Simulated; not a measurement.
# PdHgCl6Cs2, PBE: a self-consistent calculation at fixed positions

Program: an electronic-structure code (development build), plane waves with its own PAW datasets. The cell is strained, with displaced atoms. It was generated, and needn't be a real material.

## Input

Lengths are in Å, energies in eV and positions fractional. Keys for the starting density, mixing and convergence are left out.

```yaml
crystal:
  lattice:
    - [-0.230756, 7.601137, -0.020246]
    - [7.462681, -0.230756, 0.235931]
    - [3.443364, 3.700002, -5.61031]
  atoms:
    - { symbol: Pd, position: [0.985936, 0.009484, 0.998847] }
    - { symbol: Hg, position: [0.490534, 0.525145, 0.002011] }
    - { symbol: Cl, position: [0.280985, 0.286359, 0.411418] }
    - { symbol: Cl, position: [0.690714, 0.694614, 0.609015] }
    - { symbol: Cs, position: [0.774823, 0.241048, 0.483251] }
    - { symbol: Cs, position: [0.242389, 0.743268, 0.504956] }
    - { symbol: Cl, position: [0.201531, 0.208878, 0.014555] }
    - { symbol: Cl, position: [0.21383, 0.793529, 0.002474] }
    - { symbol: Cl, position: [0.784647, 0.775744, 0.982033] }
    - { symbol: Cl, position: [0.786457, 0.223744, 0.995011] }
kpoints:
  mp_grid: { grid: [3, 3, 3], shift: [0.0, 0.5, 0.5] }
magnetization:
  spin_polarized: false
scf:
  occupations: { method: fermi_dirac }
  lower_state_search: "off"
hamiltonian:
  pseudopotentials: { kind: paw }
  xc: pbe
basis:
  ecutwfc: 420
```

## Result

- Free energy: -38616.3260 eV per cell, -3861.6326 eV per atom (its zero depends on the PAW datasets)
- Energy extrapolated to zero smearing: -38616.3254 eV per cell
- Valence electrons: 98
- k-points at the start of the run: 14
- Spin: not polarised

Electrons near each atom are the smooth valence density's integral over a sphere (radii in Å: Pd 1.40, Hg 1.40, Cl 1.28, Cs 1.40). The spheres may overlap, only waves up to 11 Å⁻¹ are summed, and the values aren't ionic charges.

| Atom | Electrons |
|---|---|
| Pd 1 | 17.39 |
| Hg 2 | 18.62 |
| Cl 3 | 6.20 |
| Cl 4 | 6.27 |
| Cs 5 | 6.67 |
| Cs 6 | 6.67 |
| Cl 7 | 6.28 |
| Cl 8 | 6.19 |
| Cl 9 | 6.25 |
| Cl 10 | 6.24 |

Long-wave Fourier components of the smooth valence density, as its integral over the cell times exp(-iG·r), in electrons:

| h k l | d, Å | Re | Im |
|---|---|---|---|
| 0 1 0 | 6.418 | 0.49 | 1.57 |
| 1 0 1 | 6.328 | -1.65 | 0.73 |
| 1 0 0 | 6.314 | 2.32 | 0.11 |
| 0 1 1 | 6.066 | -1.99 | 2.01 |
| 0 0 1 | 5.710 | 34.2 | 0.25 |
| 1 -1 0 | 5.484 | 32.3 | 6.95 |
| 1 1 1 | 5.159 | 31.8 | -2.34 |
| 1 -1 1 | 4.051 | 30.8 | 4.37 |
| 1 1 0 | 3.909 | 30.6 | -3.55 |
| 1 -1 -1 | 3.865 | 29.7 | 2.80 |
| 2 0 1 | 3.795 | 28.7 | 3.56 |
| 1 1 2 | 3.752 | 29.5 | -2.10 |
| 0 2 1 | 3.721 | 27.6 | -4.63 |
| 0 1 -1 | 3.477 | 10.4 | 2.02 |

This state isn't known to be the ground state.
